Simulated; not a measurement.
# CsIO3, PBE: a self-consistent calculation at fixed positions

Program: an electronic-structure code (development build), plane waves with its own PAW datasets. The cell is a slab in vacuum. It was generated, and needn't be a real material.

## Input

Lengths are in Å, energies in eV and positions fractional. Keys for the starting density, mixing and convergence are left out.

```yaml
crystal:
  lattice:
    - [4.427075, 0.0, 0.0]
    - [0.025362, 4.344994, 0.0]
    - [0.0, 0.0, 18.86397616]
  atoms:
    - { symbol: Cs, position: [0.317786, 0.305915, 0.55217854] }
    - { symbol: I, position: [0.792943, 0.798249, 0.42513514] }
    - { symbol: O, position: [0.383803, 0.809114, 0.4295975] }
    - { symbol: O, position: [0.796929, 0.39524, 0.42720581] }
    - { symbol: O, position: [0.8185, 0.764472, 0.57486486] }
kpoints:
  mp_grid: { grid: [4, 4, 1], shift: [0.5, 0.5, 0.0] }
magnetization:
  spin_polarized: false
scf:
  occupations: { method: fermi_dirac }
hamiltonian:
  pseudopotentials: { kind: paw }
  xc: pbe
basis:
  ecutwfc: 420
efield:
  axis: 3
  dipole_correction: true
```

## Result

- Free energy: -14879.5940 eV per cell, -2975.9188 eV per atom (its zero depends on the PAW datasets)
- Energy extrapolated to zero smearing: -14879.5105 eV per cell
- Valence electrons: 44
- k-points at the start of the run: 8
- Spin: not polarised

Electrons near each atom are the smooth valence density's integral over a sphere (radii in Å: Cs 1.40, I 1.40, O 0.95). The spheres may overlap, only waves up to 11 Å⁻¹ are summed, and the values aren't ionic charges.

| Atom | Electrons |
|---|---|
| Cs 1 | 6.70 |
| I 2 | 15.73 |
| O 3 | 5.70 |
| O 4 | 5.77 |
| O 5 | 5.30 |

Long-wave Fourier components of the smooth valence density, as its integral over the cell times exp(-iG·r), in electrons:

| h k l | d, Å | Re | Im |
|---|---|---|---|
| 0 0 1 | 18.864 | -39.2 | -7.21 |
| 0 0 2 | 9.432 | 26.4 | 12.3 |
| 0 0 3 | 6.288 | -9.49 | -14.1 |
| 0 0 4 | 4.716 | -6.73 | 12.3 |
| 1 0 0 | 4.427 | 1.04 | 13.8 |
| 0 1 0 | 4.345 | 0.24 | 14.1 |
| 1 0 1 | 4.310 | 4.64 | -12.1 |
| 1 0 -1 | 4.310 | -6.20 | -11.8 |
| 0 1 1 | 4.234 | 4.98 | -13.3 |
| 0 1 -1 | 4.234 | -5.21 | -11.3 |
| 1 0 2 | 4.008 | -9.26 | 7.23 |
| 1 0 -2 | 4.008 | 9.44 | 6.79 |
| 0 1 2 | 3.946 | -9.01 | 9.04 |
| 0 1 -2 | 3.946 | 8.65 | 5.70 |

This state isn't known to be the ground state.
